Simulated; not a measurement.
# LiGa15N16, r2SCAN: a self-consistent calculation at fixed positions

Program: an electronic-structure code (development build), plane waves with its own PAW datasets. The cell is a slab in vacuum. It was generated, and needn't be a real material.

## Input

Lengths are in Å, energies in eV and positions fractional. Keys for the starting density, mixing and convergence are left out.

```yaml
crystal:
  lattice:
    - [13.10828199, 0.0, 0.0]
    - [-6.554141, 11.35210521, 0.0]
    - [0.0, 0.0, 12.0]
  atoms:
    - { symbol: Li, position: [0.0, 0.0, 0.5] }
    - { symbol: Ga, position: [0.0, 0.25, 0.5] }
    - { symbol: Ga, position: [0.0, 0.5, 0.5] }
    - { symbol: Ga, position: [0.0, 0.75, 0.5] }
    - { symbol: Ga, position: [0.25, 0.0, 0.5] }
    - { symbol: Ga, position: [0.25, 0.25, 0.5] }
    - { symbol: Ga, position: [0.25, 0.5, 0.5] }
    - { symbol: Ga, position: [0.25, 0.75, 0.5] }
    - { symbol: Ga, position: [0.5, 0.0, 0.5] }
    - { symbol: Ga, position: [0.5, 0.25, 0.5] }
    - { symbol: Ga, position: [0.5, 0.5, 0.5] }
    - { symbol: Ga, position: [0.5, 0.75, 0.5] }
    - { symbol: Ga, position: [0.75, 0.0, 0.5] }
    - { symbol: Ga, position: [0.75, 0.25, 0.5] }
    - { symbol: Ga, position: [0.75, 0.5, 0.5] }
    - { symbol: Ga, position: [0.75, 0.75, 0.5] }
    - { symbol: "N", position: [0.089454068, 0.178908135, 0.5] }
    - { symbol: "N", position: [0.083333333, 0.416666667, 0.5] }
    - { symbol: "N", position: [0.083333333, 0.666666667, 0.5] }
    - { symbol: "N", position: [0.089454068, 0.910545932, 0.5] }
    - { symbol: "N", position: [0.333333333, 0.166666667, 0.5] }
    - { symbol: "N", position: [0.333333333, 0.416666667, 0.5] }
    - { symbol: "N", position: [0.333333333, 0.666666667, 0.5] }
    - { symbol: "N", position: [0.333333333, 0.916666667, 0.5] }
    - { symbol: "N", position: [0.583333333, 0.166666667, 0.5] }
    - { symbol: "N", position: [0.583333333, 0.416666667, 0.5] }
    - { symbol: "N", position: [0.583333333, 0.666666667, 0.5] }
    - { symbol: "N", position: [0.583333333, 0.916666667, 0.5] }
    - { symbol: "N", position: [0.833333333, 0.166666667, 0.5] }
    - { symbol: "N", position: [0.833333333, 0.416666667, 0.5] }
    - { symbol: "N", position: [0.833333333, 0.666666667, 0.5] }
    - { symbol: "N", position: [0.821091865, 0.910545932, 0.5] }
kpoints:
  mp_grid: { grid: [2, 2, 1], shift: [0.0, 0.0, 0.0] }
magnetization:
  spin_polarized: true
  initial_magnetization: 2.0
scf:
  occupations: { method: fermi_dirac, width: 0.0145 }
hamiltonian:
  pseudopotentials: { kind: paw }
  xc: r2scan
basis:
  ecutwfc: 500
```

## Result

- Free energy: -63217.0341 eV per cell, -1975.5323 eV per atom (its zero depends on the PAW datasets)
- Energy extrapolated to zero smearing: -63217.0307 eV per cell
- Valence electrons: 278
- k-points at the start of the run: 2
- Spin: collinear

Electrons near each atom are the smooth valence density's integral over a sphere (radii in Å: Li 1.40, Ga 1.40, N 1.02). The spheres may overlap, only waves up to 11 Å⁻¹ are summed, and the values aren't ionic charges. The spin moments are the program's own, from other spheres that don't overlap.

| Atom | Electrons | Spin moment, μB |
|---|---|---|
| Li 1 | 3.20 | -0.01 |
| Ga 2 | 12.82 | 0.00 |
| Ga 3 | 12.70 | 0.00 |
| Ga 4 | 12.82 | 0.00 |
| Ga 5 | 12.82 | 0.00 |
| Ga 6 | 12.82 | 0.00 |
| Ga 7 | 12.68 | 0.00 |
| Ga 8 | 12.68 | 0.00 |
| Ga 9 | 12.70 | 0.00 |
| Ga 10 | 12.69 | 0.00 |
| Ga 11 | 12.70 | 0.00 |
| Ga 12 | 12.68 | 0.00 |
| Ga 13 | 12.82 | 0.00 |
| Ga 14 | 12.69 | 0.00 |
| Ga 15 | 12.69 | 0.00 |
| Ga 16 | 12.82 | 0.00 |
| N 17 | 4.87 | 0.38 |
| N 18 | 4.94 | 0.03 |
| N 19 | 4.94 | 0.03 |
| N 20 | 4.87 | 0.38 |
| N 21 | 4.94 | 0.02 |
| N 22 | 4.94 | 0.03 |
| N 23 | 4.94 | 0.02 |
| N 24 | 4.94 | 0.03 |
| N 25 | 4.94 | 0.01 |
| N 26 | 4.94 | 0.01 |
| N 27 | 4.94 | 0.03 |
| N 28 | 4.94 | 0.03 |
| N 29 | 4.94 | 0.02 |
| N 30 | 4.94 | 0.01 |
| N 31 | 4.94 | 0.02 |
| N 32 | 4.87 | 0.38 |

Long-wave Fourier components of the smooth valence density, as its integral over the cell times exp(-iG·r), in electrons:

| h k l | d, Å | Re | Im |
|---|---|---|---|
| 0 0 1 | 12.000 | -270 | 0.00 |
| 1 0 0 | 11.352 | -10.2 | -0.16 |
| 0 1 0 | 11.352 | -10.2 | 0.16 |
| 1 -1 0 | 11.352 | -10.2 | 0.16 |
| 1 0 1 | 8.247 | 9.93 | 0.16 |
| 1 0 -1 | 8.247 | 9.93 | 0.16 |
| 0 1 1 | 8.247 | 9.93 | -0.16 |
| 0 1 -1 | 8.247 | 9.93 | -0.16 |
| 1 -1 1 | 8.247 | 9.93 | -0.16 |
| 1 -1 -1 | 8.247 | 9.93 | -0.16 |
| 2 -1 0 | 6.554 | -10.2 | 0.00 |
| 1 1 0 | 6.554 | -10.2 | 0.00 |
| 1 -2 0 | 6.554 | -10.2 | 0.00 |
| 0 0 2 | 6.000 | 250 | 0.00 |

This state isn't known to be the ground state.
